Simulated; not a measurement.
# Ga4Pd4Gd4, r2SCAN: a self-consistent calculation at fixed positions

Program: an electronic-structure code (development build), plane waves with its own PAW datasets. The cell is a known structure type with other elements put in, at an estimated volume. It was generated, and needn't be a real material.

## Input

Lengths are in Å, energies in eV and positions fractional. Keys for the starting density, mixing and convergence are left out.

```yaml
crystal:
  lattice:
    - [6.939686, 0.0, 0.0]
    - [0.0, 4.408336, 0.0]
    - [0.0, 0.0, 7.581611]
  atoms:
    - { symbol: Ga, position: [0.301, 0.25, 0.41] }
    - { symbol: Ga, position: [0.199, 0.75, 0.91] }
    - { symbol: Ga, position: [0.801, 0.25, 0.09] }
    - { symbol: Ga, position: [0.699, 0.75, 0.59] }
    - { symbol: Pd, position: [0.199, 0.25, 0.09] }
    - { symbol: Pd, position: [0.301, 0.75, 0.59] }
    - { symbol: Pd, position: [0.699, 0.25, 0.41] }
    - { symbol: Pd, position: [0.801, 0.75, 0.91] }
    - { symbol: Gd, position: [0.0, 0.25, 0.7] }
    - { symbol: Gd, position: [0.5, 0.75, 0.2] }
    - { symbol: Gd, position: [0.5, 0.25, 0.8] }
    - { symbol: Gd, position: [0.0, 0.75, 0.3] }
kpoints:
  mp_grid: { grid: [3, 4, 3], shift: [0.5, 0.5, 0.0] }
magnetization:
  spin_polarized: false
scf:
  occupations: { method: cold, width: 0.0623 }
hamiltonian:
  pseudopotentials: { kind: paw }
  xc: r2scan
basis:
  ecutwfc: 500
```

## Result

- Free energy: -80467.2729 eV per cell, -6705.6061 eV per atom (its zero depends on the PAW datasets)
- Energy extrapolated to zero smearing: -80467.2799 eV per cell
- Valence electrons: 196
- k-points at the start of the run: 18 (the crystal's symmetry wasn't imposed)
- Spin: not polarised

Electrons near each atom are the smooth valence density's integral over a sphere (radii in Å: Ga 1.40, Pd 1.40, Gd 1.40). The spheres may overlap, only waves up to 11 Å⁻¹ are summed, and the values aren't ionic charges.

| Atom | Electrons |
|---|---|
| Ga 1 | 12.27 |
| Ga 2 | 12.27 |
| Ga 3 | 12.27 |
| Ga 4 | 12.27 |
| Pd 5 | 17.45 |
| Pd 6 | 17.45 |
| Pd 7 | 17.45 |
| Pd 8 | 17.45 |
| Gd 9 | 15.92 |
| Gd 10 | 15.92 |
| Gd 11 | 15.92 |
| Gd 12 | 15.92 |

Long-wave Fourier components of the smooth valence density, as its integral over the cell times exp(-iG·r), in electrons:

| h k l | d, Å | Re | Im |
|---|---|---|---|
| 1 0 1 | 5.119 | 10.5 | 0.00 |
| 1 0 -1 | 5.119 | 10.5 | 0.00 |
| 0 1 1 | 3.811 | -3.57 | 0.00 |
| 0 1 -1 | 3.811 | 3.57 | 0.00 |
| 0 0 2 | 3.791 | 0.08 | 0.00 |
| 2 0 0 | 3.470 | -26.0 | 0.00 |
| 1 1 1 | 3.340 | -9.65 | 0.00 |
| 1 1 -1 | 3.340 | -9.64 | 0.00 |
| 1 -1 1 | 3.340 | 9.64 | 0.00 |
| 1 -1 -1 | 3.340 | 9.65 | 0.00 |
| 1 0 2 | 3.327 | -10.3 | 0.00 |
| 1 0 -2 | 3.327 | 10.3 | 0.00 |
| 2 0 1 | 3.155 | -3.54 | 0.00 |
| 2 0 -1 | 3.155 | 3.54 | 0.00 |

This state isn't known to be the ground state.
